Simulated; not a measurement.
# Sr3As3Na3, r2SCAN: a self-consistent calculation at fixed positions

Program: an electronic-structure code (development build), plane waves with its own PAW datasets. The cell is a slab in vacuum. It was generated, and needn't be a real material.

## Input

Lengths are in Å, energies in eV and positions fractional. Keys for the starting density, mixing and convergence are left out.

```yaml
crystal:
  lattice:
    - [7.774966, 0.0, 0.0]
    - [-3.877025, 8.14201, 0.0]
    - [0.0, 0.0, 22.2631508]
  atoms:
    - { symbol: Sr, position: [0.297075, 0.761472, 0.54703412] }
    - { symbol: Sr, position: [0.962814, 0.356608, 0.45377578] }
    - { symbol: Sr, position: [0.548274, 0.481368, 0.48225947] }
    - { symbol: As, position: [0.881337, 0.755045, 0.54818098] }
    - { symbol: As, position: [0.183998, 0.379636, 0.5778652] }
    - { symbol: As, position: [0.572632, 0.134993, 0.51891031] }
    - { symbol: Na, position: [0.707623, 0.896761, 0.46446582] }
    - { symbol: Na, position: [0.997013, 0.748325, 0.42213481] }
    - { symbol: Na, position: [0.150581, 0.073386, 0.50710621] }
kpoints:
  mp_grid: { grid: [3, 3, 1], shift: [0.5, 0.0, 0.0] }
magnetization:
  spin_polarized: false
scf:
  occupations: { method: fermi_dirac }
hamiltonian:
  pseudopotentials: { kind: paw }
  xc: r2scan
basis:
  ecutwfc: 500
```

## Result

- Free energy: -29725.1110 eV per cell, -3302.7901 eV per atom (its zero depends on the PAW datasets)
- Energy extrapolated to zero smearing: -29724.9897 eV per cell
- Valence electrons: 102
- k-points at the start of the run: 5
- Spin: not polarised

Electrons near each atom are the smooth valence density's integral over a sphere (radii in Å: Sr 1.40, As 1.40, Na 1.40). The spheres may overlap, only waves up to 11 Å⁻¹ are summed, and the values aren't ionic charges.

| Atom | Electrons |
|---|---|
| Sr 1 | 7.97 |
| Sr 2 | 7.99 |
| Sr 3 | 8.00 |
| As 4 | 13.90 |
| As 5 | 13.77 |
| As 6 | 13.87 |
| Na 7 | 8.30 |
| Na 8 | 8.28 |
| Na 9 | 8.29 |

Long-wave Fourier components of the smooth valence density, as its integral over the cell times exp(-iG·r), in electrons:

| h k l | d, Å | Re | Im |
|---|---|---|---|
| 0 0 1 | 22.263 | -96.1 | 6.67 |
| 0 0 2 | 11.132 | 80.1 | -12.0 |
| 0 1 0 | 8.142 | 0.40 | 4.21 |
| 0 1 1 | 7.647 | 0.75 | -5.78 |
| 0 1 -1 | 7.647 | -4.27 | -1.45 |
| 0 0 3 | 7.421 | -58.0 | 15.1 |
| 1 0 0 | 7.020 | 11.9 | 0.92 |
| 1 -1 0 | 7.013 | 5.03 | -3.18 |
| 1 0 1 | 6.695 | -2.28 | -2.82 |
| 1 0 -1 | 6.695 | -17.3 | -1.11 |
| 1 -1 1 | 6.689 | -8.66 | 5.78 |
| 1 -1 -1 | 6.689 | -0.58 | 1.65 |
| 0 1 2 | 6.572 | 1.58 | 5.21 |
| 0 1 -2 | 6.572 | 9.12 | -1.46 |

This state isn't known to be the ground state.
